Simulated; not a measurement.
# Ni2Se2, ωPBEh: a self-consistent calculation at fixed positions

Program: an electronic-structure code (development build), plane waves with its own PAW datasets. The cell is a known structure type with other elements put in, then strained and with its atoms displaced. It was generated, and needn't be a real material.

## Input

Lengths are in Å, energies in eV and positions fractional. Keys for the starting density, mixing and convergence are left out.

```yaml
crystal:
  lattice:
    - [3.526379, 0.006873, -0.017043]
    - [-1.757237, 3.045085, 0.016798]
    - [-0.025991, 0.014574, 5.385939]
  atoms:
    - { symbol: Ni, position: [0.007186, 0.003086, 0.017407] }
    - { symbol: Ni, position: [0.004586, 0.037098, 0.512687] }
    - { symbol: Se, position: [0.319001, 0.646167, 0.241458] }
    - { symbol: Se, position: [0.646109, 0.319966, 0.75983] }
kpoints:
  mp_grid: { grid: [4, 4, 2], shift: [0, 0, 0] }
magnetization:
  spin_polarized: false
scf:
  occupations: { method: fermi_dirac, width: 0.0333 }
hamiltonian:
  pseudopotentials: { kind: paw }
  xc: wpbeh
basis:
  ecutwfc: 420
```

## Result

The hybrid ran on the mesh above. Its free energy and density were then corrected to a 6×6×4 mesh, by adding the change that a PBE run showed between the two meshes.

- Free energy: -22617.2785 eV per cell, -5654.3196 eV per atom (its zero depends on the PAW datasets)
- Valence electrons: 68
- k-points at the start of the run: 20
- Spin: not polarised

Electrons near each atom are the smooth valence density's integral over a sphere (radii in Å: Ni 1.38, Se 1.40). The spheres may overlap, only waves up to 11 Å⁻¹ are summed, and the values aren't ionic charges.

| Atom | Electrons |
|---|---|
| Ni 1 | 18.05 |
| Ni 2 | 17.91 |
| Se 3 | 15.28 |
| Se 4 | 15.23 |

Long-wave Fourier components of the smooth valence density, as its integral over the cell times exp(-iG·r), in electrons:

| h k l | d, Å | Re | Im |
|---|---|---|---|
| 0 0 1 | 5.386 | 1.56 | -0.50 |
| 1 0 0 | 3.058 | 16.3 | -2.28 |
| 0 1 0 | 3.049 | 15.8 | -4.68 |
| 1 -1 0 | 3.047 | 17.1 | 2.42 |
| 0 0 2 | 2.693 | 5.39 | -4.72 |
| 1 0 -1 | 2.666 | 16.4 | 2.05 |
| 1 -1 -1 | 2.665 | -17.7 | -2.68 |
| 0 1 1 | 2.659 | 16.9 | 4.00 |
| 1 0 1 | 2.653 | -17.6 | -2.44 |
| 0 1 -1 | 2.647 | -17.4 | 1.18 |
| 1 -1 1 | 2.640 | 17.0 | -3.35 |
| 1 -1 -2 | 2.029 | 26.1 | 5.93 |
| 1 0 -2 | 2.027 | 30.6 | 4.34 |
| 0 1 2 | 2.024 | 29.7 | -5.69 |

This state isn't known to be the ground state.
